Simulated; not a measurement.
# PrSi2Rh2, PBE: a self-consistent calculation at fixed positions

Program: an electronic-structure code (development build), plane waves with its own PAW datasets. The cell is a known structure type with other elements put in, then strained and with its atoms displaced. It was generated, and needn't be a real material.

## Input

Lengths are in Å, energies in eV and positions fractional. Keys for the starting density, mixing and convergence are left out.

```yaml
crystal:
  lattice:
    - [-0.062215, 4.149271, 0.056179]
    - [4.19306, -0.062215, 0.049656]
    - [2.006627, 1.977009, -4.829943]
  atoms:
    - { symbol: Pr, position: [0.000236, 0.002042, 0.002638] }
    - { symbol: Si, position: [0.391511, 0.431253, 0.239011] }
    - { symbol: Si, position: [0.637239, 0.61467, 0.784039] }
    - { symbol: Rh, position: [0.756193, 0.245127, 0.503214] }
    - { symbol: Rh, position: [0.265333, 0.757299, 0.493776] }
kpoints:
  mp_grid: { grid: [5, 5, 4], shift: [0.5, 0.5, 0.5] }
magnetization:
  spin_polarized: false
scf:
  occupations: { method: fermi_dirac }
  lower_state_search: "off"
hamiltonian:
  pseudopotentials: { kind: paw }
  xc: pbe
basis:
  ecutwfc: 420
```

## Result

- Free energy: -21016.3192 eV per cell, -4203.2638 eV per atom (its zero depends on the PAW datasets)
- Energy extrapolated to zero smearing: -21016.1169 eV per cell
- Valence electrons: 55
- k-points at the start of the run: 50
- Spin: not polarised

Electrons near each atom are the smooth valence density's integral over a sphere (radii in Å: Pr 1.40, Si 1.40, Rh 1.40). The spheres may overlap, only waves up to 11 Å⁻¹ are summed, and the values aren't ionic charges.

| Atom | Electrons |
|---|---|
| Pr 1 | 10.44 |
| Si 2 | 3.96 |
| Si 3 | 3.76 |
| Rh 4 | 16.40 |
| Rh 5 | 16.45 |

Long-wave Fourier components of the smooth valence density, as its integral over the cell times exp(-iG·r), in electrons:

| h k l | d, Å | Re | Im |
|---|---|---|---|
| 0 0 1 | 4.880 | -18.4 | -0.48 |
| 0 1 0 | 3.885 | 5.40 | 0.38 |
| 1 0 0 | 3.855 | 4.12 | 0.30 |
| 0 1 1 | 3.817 | 4.89 | 0.32 |
| 1 0 1 | 3.779 | 4.51 | 0.35 |
| 1 -1 0 | 2.993 | -13.7 | 1.49 |
| 1 1 1 | 2.904 | -13.7 | 0.57 |
| 0 1 -1 | 2.601 | 3.64 | 0.00 |
| 1 0 -1 | 2.595 | 6.20 | -0.02 |
| 1 -1 -1 | 2.554 | 22.5 | -1.18 |
| 1 -1 1 | 2.549 | 22.9 | -0.97 |
| 0 1 2 | 2.540 | 4.48 | -0.41 |
| 1 1 0 | 2.536 | 22.5 | -1.46 |
| 1 0 2 | 2.526 | 5.22 | -0.29 |

This state isn't known to be the ground state.
